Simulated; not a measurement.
# Ni4Si2O8, r2SCAN: a self-consistent calculation at fixed positions

Program: an electronic-structure code (development build), plane waves with its own PAW datasets. The cell is strained, with displaced atoms. It was generated, and needn't be a real material. It carries a charge of +1 e.

## Input

Lengths are in Å, energies in eV and positions fractional. Keys for the starting density, mixing and convergence are left out.

```yaml
crystal:
  lattice:
    - [0.046074, 3.934059, 3.952234]
    - [3.998675, -0.004677, 4.002985]
    - [4.031663, 4.017798, -0.037666]
  atoms:
    - { symbol: Ni, position: [0.612673, 0.639971, 0.620929] }
    - { symbol: Ni, position: [0.113823, 0.632032, 0.638212] }
    - { symbol: Ni, position: [0.620826, 0.633173, 0.131526] }
    - { symbol: Ni, position: [0.651288, 0.101881, 0.616924] }
    - { symbol: Si, position: [0.012838, 0.000461, 0.994949] }
    - { symbol: Si, position: [0.225814, 0.245954, 0.267769] }
    - { symbol: O, position: [0.371732, 0.365206, 0.365881] }
    - { symbol: O, position: [0.348862, 0.885208, 0.889727] }
    - { symbol: O, position: [0.37863, 0.356974, 0.889436] }
    - { symbol: O, position: [0.870433, 0.347153, 0.88793] }
    - { symbol: O, position: [0.905276, 0.36041, 0.35273] }
    - { symbol: O, position: [0.910347, 0.877396, 0.86094] }
    - { symbol: O, position: [0.363517, 0.890842, 0.369542] }
    - { symbol: O, position: [0.889319, 0.876053, 0.359876] }
kpoints:
  mp_grid: { grid: [4, 4, 4], shift: [0.0, 0.5, 0.5] }
magnetization:
  spin_polarized: false
scf:
  occupations: { method: gaussian, width: 0.0179 }
  lower_state_search: "off"
hamiltonian:
  pseudopotentials: { kind: paw }
  xc: r2scan
total_charge: 1
basis:
  ecutwfc: 500
```

## Result

- Free energy: -29218.4982 eV per cell, -2087.0356 eV per atom (its zero depends on the PAW datasets)
- Energy extrapolated to zero smearing: -29218.4965 eV per cell
- Valence electrons: 127
- k-points at the start of the run: 32
- Spin: not polarised

Electrons near each atom are the smooth valence density's integral over a sphere (radii in Å: Ni 1.38, Si 1.40, O 0.95). The spheres may overlap, only waves up to 11 Å⁻¹ are summed, and the values aren't ionic charges.

| Atom | Electrons |
|---|---|
| Ni 1 | 17.64 |
| Ni 2 | 17.92 |
| Ni 3 | 17.67 |
| Ni 4 | 17.80 |
| Si 5 | 7.32 |
| Si 6 | 7.29 |
| O 7 | 5.78 |
| O 8 | 5.93 |
| O 9 | 5.73 |
| O 10 | 5.84 |
| O 11 | 6.00 |
| O 12 | 5.86 |
| O 13 | 5.86 |
| O 14 | 5.82 |

Long-wave Fourier components of the smooth valence density, as the integral over the cell of the density times exp(-iG·r), in electrons:

| h k l | d, Å | Re | Im |
|---|---|---|---|
| 0 0 1 | 4.665 | -18.7 | 17.8 |
| 0 1 0 | 4.614 | -13.9 | 21.4 |
| 1 1 1 | 4.607 | -19.8 | -17.5 |
| 1 0 0 | 4.536 | -15.5 | 18.3 |
| 1 1 0 | 3.996 | 1.02 | -0.57 |
| 0 1 1 | 3.991 | -5.12 | -0.14 |
| 1 0 1 | 3.977 | -0.20 | -0.05 |
| 0 1 -1 | 2.851 | 1.80 | -3.60 |
| 1 1 2 | 2.846 | 1.54 | 0.31 |
| 1 2 1 | 2.829 | 1.86 | -4.30 |
| 1 0 -1 | 2.819 | 1.48 | -4.93 |
| 1 -1 0 | 2.790 | 1.99 | 3.94 |
| 2 1 1 | 2.788 | 1.54 | -2.24 |
| 1 0 2 | 2.427 | 16.6 | 18.6 |

This state isn't known to be the ground state. Spin polarisation was switched off, and a magnetic state may lie much lower.
